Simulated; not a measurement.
# Co3B2Ce, a composed functional: a self-consistent calculation at fixed positions

Program: an electronic-structure code (development build), plane waves with its own PAW datasets. The cell is disordered. It was generated, and needn't be a real material.

## Input

Lengths are in Å, energies in eV and positions fractional. Keys for the starting density, mixing and convergence are left out.

```yaml
crystal:
  lattice:
    - [4.692143, 0.349791, 0.619636]
    - [-0.55426, 4.406877, 0.812651]
    - [-0.489428, 0.689922, 3.548451]
  atoms:
    - { symbol: Co, position: [0.08567, 0.654283, 0.782745] }
    - { symbol: Co, position: [0.399044, 0.065723, 0.608274] }
    - { symbol: Co, position: [0.597081, 0.587741, 0.824021] }
    - { symbol: B, position: [0.991766, 0.363051, 0.48207] }
    - { symbol: B, position: [0.288571, 0.247753, 0.006874] }
    - { symbol: Ce, position: [0.811715, 0.003631, 0.131467] }
kpoints:
  mp_grid: { grid: [4, 4, 5], shift: [0.5, 0.0, 0.5] }
magnetization:
  spin_polarized: false
scf:
  occupations: { method: gaussian, width: 0.0125 }
  lower_state_search: "off"
hamiltonian:
  pseudopotentials: { kind: paw }
  xc: { exchange: { b88: 0.7, slater: 0.3 }, correlation: pbe }
basis:
  ecutwfc: 420
```

## Result

- Free energy: -22135.7973 eV per cell, -3689.2996 eV per atom (its zero depends on the PAW datasets)
- Energy extrapolated to zero smearing: -22135.7969 eV per cell
- Valence electrons: 69
- k-points at the start of the run: 40
- Spin: not polarised

Electrons near each atom are the smooth valence density's integral over a sphere (radii in Å: Co 1.39, B 1.15, Ce 1.40). The spheres may overlap, only waves up to 11 Å⁻¹ are summed, and the values aren't ionic charges.

| Atom | Electrons |
|---|---|
| Co 1 | 17.33 |
| Co 2 | 17.24 |
| Co 3 | 17.13 |
| B 4 | 2.66 |
| B 5 | 3.03 |
| Ce 6 | 9.86 |

Long-wave Fourier components of the smooth valence density, as its integral over the cell times exp(-iG·r), in electrons:

| h k l | d, Å | Re | Im |
|---|---|---|---|
| 1 0 0 | 4.743 | -6.78 | -2.55 |
| 0 1 0 | 4.182 | -1.35 | 10.0 |
| 0 0 1 | 3.379 | 2.15 | 29.0 |
| 0 1 1 | 3.307 | -25.1 | -4.68 |
| 1 -1 0 | 3.187 | -3.11 | -12.0 |
| 1 1 0 | 3.089 | -8.47 | 1.82 |
| 1 0 1 | 2.778 | 11.8 | 2.62 |
| 1 0 -1 | 2.727 | -2.10 | 14.4 |
| 1 -1 -1 | 2.720 | -4.10 | 12.7 |
| 1 1 1 | 2.705 | 13.7 | -1.84 |
| 2 0 0 | 2.372 | 10.3 | -6.97 |
| 0 1 -1 | 2.247 | 0.09 | 16.6 |
| 0 2 1 | 2.183 | 19.0 | 2.65 |
| 2 -1 0 | 2.091 | -20.7 | 18.1 |

This state isn't known to be the ground state.
